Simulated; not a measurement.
# F6In2, PBE: a self-consistent calculation at fixed positions

Program: an electronic-structure code (development build), plane waves with its own PAW datasets. The cell is strained, with displaced atoms. It was generated, and needn't be a real material.

## Input

Lengths are in Å, energies in eV and positions fractional. Keys for the starting density, mixing and convergence are left out.

```yaml
crystal:
  lattice:
    - [1.261751, -4.276716, -0.062348]
    - [0.082155, 2.327353, -3.848105]
    - [6.181343, 4.480229, 0.029338]
  atoms:
    - { symbol: F, position: [0.866757, 0.699919, 0.794375] }
    - { symbol: F, position: [0.30276, 0.321678, 0.742708] }
    - { symbol: F, position: [0.675619, 0.193932, 0.76941] }
    - { symbol: F, position: [0.1444, 0.26121, 0.242758] }
    - { symbol: F, position: [0.784364, 0.671375, 0.264449] }
    - { symbol: F, position: [0.360927, 0.826523, 0.259983] }
    - { symbol: In, position: [0.032338, 0.021463, 0.003116] }
    - { symbol: In, position: [0.549665, 0.533363, 0.533359] }
kpoints:
  mp_grid: { grid: [5, 5, 3], shift: [0.5, 0.5, 0.0] }
magnetization:
  spin_polarized: false
scf:
  occupations: { method: gaussian, width: 0.0772 }
  lower_state_search: "off"
hamiltonian:
  pseudopotentials: { kind: paw }
  xc: pbe
basis:
  ecutwfc: 420
```

## Result

- Free energy: -16041.7554 eV per cell, -2005.2194 eV per atom (its zero depends on the PAW datasets)
- Energy extrapolated to zero smearing: -16041.7534 eV per cell
- Valence electrons: 68
- k-points at the start of the run: 38
- Spin: not polarised

Electrons near each atom are the smooth valence density's integral over a sphere (radii in Å: F 0.96, In 1.40). The spheres may overlap, only waves up to 11 Å⁻¹ are summed, and the values aren't ionic charges.

| Atom | Electrons |
|---|---|
| F 1 | 6.70 |
| F 2 | 6.75 |
| F 3 | 6.74 |
| F 4 | 6.62 |
| F 5 | 6.62 |
| F 6 | 6.65 |
| In 7 | 11.11 |
| In 8 | 11.34 |

Long-wave Fourier components of the smooth valence density, as its integral over the cell times exp(-iG·r), in electrons:

| h k l | d, Å | Re | Im |
|---|---|---|---|
| 0 0 1 | 7.069 | 1.91 | 1.72 |
| 0 1 0 | 3.878 | -2.83 | -0.10 |
| 1 0 0 | 3.819 | 0.82 | 1.63 |
| 1 -1 -1 | 3.816 | -6.37 | -2.24 |
| 1 0 -1 | 3.718 | 25.7 | 1.11 |
| 0 1 1 | 3.706 | 26.4 | -6.61 |
| 1 -1 0 | 3.566 | 22.8 | -5.11 |
| 0 0 2 | 3.534 | -18.7 | 1.61 |
| 1 -1 -2 | 3.182 | 5.99 | 5.63 |
| 0 1 -1 | 3.159 | 5.94 | 0.87 |
| 1 0 1 | 3.088 | 8.29 | -5.63 |
| 1 0 -2 | 2.935 | 4.63 | -2.81 |
| 0 1 2 | 2.897 | -0.38 | 4.09 |
| 1 -1 1 | 2.789 | 5.81 | 0.46 |

This state isn't known to be the ground state.
